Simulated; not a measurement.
# Y8O8Cl8Ge, RPBE: a self-consistent calculation at fixed positions

Program: an electronic-structure code (development build), plane waves with its own PAW datasets. The cell is a crystal's, with a point defect. It was generated, and needn't be a real material.

## Input

Lengths are in Å, energies in eV and positions fractional. Keys for the starting density, mixing and convergence are left out.

```yaml
crystal:
  lattice:
    - [7.484755, -0.142033, -0.078963]
    - [-0.142033, 7.617893, 0.059031]
    - [-0.066733, 0.049888, 6.810066]
  atoms:
    - { symbol: "Y", position: [0.967054, 0.253172, 0.173867] }
    - { symbol: "Y", position: [0.999891, 0.758874, 0.184949] }
    - { symbol: "Y", position: [0.510039, 0.23095, 0.163514] }
    - { symbol: "Y", position: [0.489924, 0.72723, 0.181238] }
    - { symbol: "Y", position: [0.260123, 0.997227, 0.815966] }
    - { symbol: "Y", position: [0.228752, 0.477337, 0.834029] }
    - { symbol: "Y", position: [0.746412, 0.001363, 0.819292] }
    - { symbol: "Y", position: [0.749616, 0.505876, 0.82716] }
    - { symbol: O, position: [0.039182, 0.006359, 0.991892] }
    - { symbol: O, position: [0.014317, 0.492507, 0.002269] }
    - { symbol: O, position: [0.486325, 0.986572, 0.986024] }
    - { symbol: O, position: [0.489687, 0.508504, 0.012184] }
    - { symbol: O, position: [0.250499, 0.235186, 0.979419] }
    - { symbol: O, position: [0.258831, 0.739656, 0.030506] }
    - { symbol: O, position: [0.759042, 0.240847, 0.975116] }
    - { symbol: O, position: [0.737279, 0.777691, 0.002879] }
    - { symbol: Cl, position: [0.026267, 0.22839, 0.632799] }
    - { symbol: Cl, position: [0.014531, 0.741111, 0.644449] }
    - { symbol: Cl, position: [0.508493, 0.270486, 0.632454] }
    - { symbol: Cl, position: [0.489984, 0.74695, 0.674488] }
    - { symbol: Cl, position: [0.245246, 0.018129, 0.339909] }
    - { symbol: Cl, position: [0.252939, 0.509943, 0.351591] }
    - { symbol: Cl, position: [0.729439, 0.98149, 0.357116] }
    - { symbol: Cl, position: [0.763641, 0.486716, 0.369705] }
    - { symbol: Ge, position: [0.507626, 0.531506, 0.495263] }
kpoints:
  mp_grid: { grid: [3, 3, 3], shift: [0.0, 0.0, 0.0] }
magnetization:
  spin_polarized: false
scf:
  occupations: { method: gaussian, width: 0.1055 }
  lower_state_search: "off"
hamiltonian:
  pseudopotentials: { kind: paw }
  xc: rpbe
basis:
  ecutwfc: 420
```

## Result

- Free energy: -48398.6744 eV per cell, -1935.9470 eV per atom (its zero depends on the PAW datasets)
- Energy extrapolated to zero smearing: -48398.6734 eV per cell
- Valence electrons: 206
- k-points at the start of the run: 14
- Spin: not polarised

Electrons near each atom are the smooth valence density's integral over a sphere (radii in Å: Y 1.40, O 0.95, Cl 1.28, Ge 1.40). The spheres may overlap, only waves up to 11 Å⁻¹ are summed, and the values aren't ionic charges.

| Atom | Electrons |
|---|---|
| Y 1 | 9.11 |
| Y 2 | 8.92 |
| Y 3 | 8.99 |
| Y 4 | 9.53 |
| Y 5 | 9.33 |
| Y 6 | 9.30 |
| Y 7 | 9.11 |
| Y 8 | 9.00 |
| O 9 | 5.76 |
| O 10 | 5.83 |
| O 11 | 5.81 |
| O 12 | 5.78 |
| O 13 | 5.79 |
| O 14 | 5.80 |
| O 15 | 5.85 |
| O 16 | 5.77 |
| Cl 17 | 6.34 |
| Cl 18 | 6.32 |
| Cl 19 | 6.45 |
| Cl 20 | 6.55 |
| Cl 21 | 6.32 |
| Cl 22 | 6.49 |
| Cl 23 | 6.32 |
| Cl 24 | 6.49 |
| Ge 25 | 14.25 |

Long-wave Fourier components of the smooth valence density, as the integral over the cell of the density times exp(-iG·r), in electrons:

| h k l | d, Å | Re | Im |
|---|---|---|---|
| 0 1 0 | 7.613 | -11.5 | 1.92 |
| 1 0 0 | 7.480 | -13.7 | -2.10 |
| 0 0 1 | 6.808 | 36.5 | 0.37 |
| 1 -1 0 | 5.438 | 9.76 | 4.24 |
| 1 1 0 | 5.239 | 12.0 | -5.65 |
| 0 1 1 | 5.112 | 16.1 | -0.60 |
| 1 0 -1 | 5.086 | 9.58 | -2.96 |
| 0 1 -1 | 5.039 | 10.1 | -3.91 |
| 1 0 1 | 4.986 | 10.8 | -2.30 |
| 1 -1 -1 | 4.301 | -13.3 | -0.38 |
| 1 -1 1 | 4.199 | -12.3 | 3.58 |
| 1 1 -1 | 4.160 | -12.3 | 5.24 |
| 1 1 1 | 4.144 | -10.3 | -3.60 |
| 0 2 0 | 3.807 | 10.9 | -5.89 |

This state isn't known to be the ground state.
